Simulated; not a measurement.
# Gd2PdSn4Al6, PBE: a self-consistent calculation at fixed positions

Program: an electronic-structure code (development build), plane waves with its own PAW datasets. The cell is a known structure type with other elements put in, at an estimated volume. It was generated, and needn't be a real material.

## Input

Lengths are in Å, energies in eV and positions fractional. Keys for the starting density, mixing and convergence are left out.

```yaml
crystal:
  lattice:
    - [4.473869, 0.0, 0.0]
    - [-2.236935, 3.874487, 0.0]
    - [-2.236935, 1.291492, 18.289735]
  atoms:
    - { symbol: Gd, position: [0.4336, 0.5664, 0.3009] }
    - { symbol: Gd, position: [0.5664, 0.4336, 0.6991] }
    - { symbol: Pd, position: [0.0, 0.0, 0.0] }
    - { symbol: Sn, position: [0.13524, 0.86476, 0.40572] }
    - { symbol: Sn, position: [0.86476, 0.13524, 0.59428] }
    - { symbol: Sn, position: [0.7335, 0.2665, 0.2004] }
    - { symbol: Sn, position: [0.2665, 0.7335, 0.7996] }
    - { symbol: Al, position: [0.8149, 0.1851, 0.4446] }
    - { symbol: Al, position: [0.1851, 0.8149, 0.5554] }
    - { symbol: Al, position: [0.68168, 0.31832, 0.04494] }
    - { symbol: Al, position: [0.31832, 0.68168, 0.95506] }
    - { symbol: Al, position: [0.04966, 0.95034, 0.14898] }
    - { symbol: Al, position: [0.95034, 0.04966, 0.85102] }
kpoints:
  mp_grid: { grid: [5, 5, 1], shift: [0.0, 0.0, 0.0] }
magnetization:
  spin_polarized: false
scf:
  occupations: { method: fermi_dirac }
  lower_state_search: "off"
hamiltonian:
  pseudopotentials: { kind: paw }
  xc: pbe
basis:
  ecutwfc: 420
```

## Result

- Free energy: -52949.1610 eV per cell, -4073.0124 eV per atom (its zero depends on the PAW datasets)
- Energy extrapolated to zero smearing: -52948.2260 eV per cell
- Valence electrons: 128
- k-points at the start of the run: 9
- Spin: not polarised

Electrons near each atom are the smooth valence density's integral over a sphere (radii in Å: Gd 1.40, Pd 1.40, Sn 1.40, Al 1.40). The spheres may overlap, only waves up to 11 Å⁻¹ are summed, and the values aren't ionic charges.

| Atom | Electrons |
|---|---|
| Gd 1 | 15.83 |
| Gd 2 | 15.83 |
| Pd 3 | 17.36 |
| Sn 4 | 12.51 |
| Sn 5 | 12.51 |
| Sn 6 | 12.46 |
| Sn 7 | 12.46 |
| Al 8 | 2.05 |
| Al 9 | 2.05 |
| Al 10 | 1.89 |
| Al 11 | 1.89 |
| Al 12 | 1.94 |
| Al 13 | 1.94 |

Long-wave Fourier components of the smooth valence density, as its integral over the cell times exp(-iG·r), in electrons:

| h k l | d, Å | Re | Im |
|---|---|---|---|
| 0 0 1 | 18.290 | -4.19 | 0.00 |
| 0 0 2 | 9.145 | -14.4 | 0.00 |
| 0 0 3 | 6.097 | 23.7 | 0.00 |
| 0 0 4 | 4.572 | 13.5 | 0.00 |
| 1 0 0 | 3.865 | 3.76 | 0.00 |
| 0 1 0 | 3.865 | 3.76 | 0.00 |
| 1 -1 -1 | 3.865 | 3.74 | 0.00 |
| 1 0 -1 | 3.836 | 7.65 | 0.00 |
| 0 1 1 | 3.836 | 7.65 | 0.00 |
| 1 -1 0 | 3.836 | 7.63 | 0.00 |
| 1 0 1 | 3.729 | 10.3 | 0.00 |
| 0 1 -1 | 3.729 | 10.3 | 0.00 |
| 1 -1 -2 | 3.729 | 10.3 | 0.00 |
| 0 0 5 | 3.658 | 27.3 | 0.00 |

This state isn't known to be the ground state.
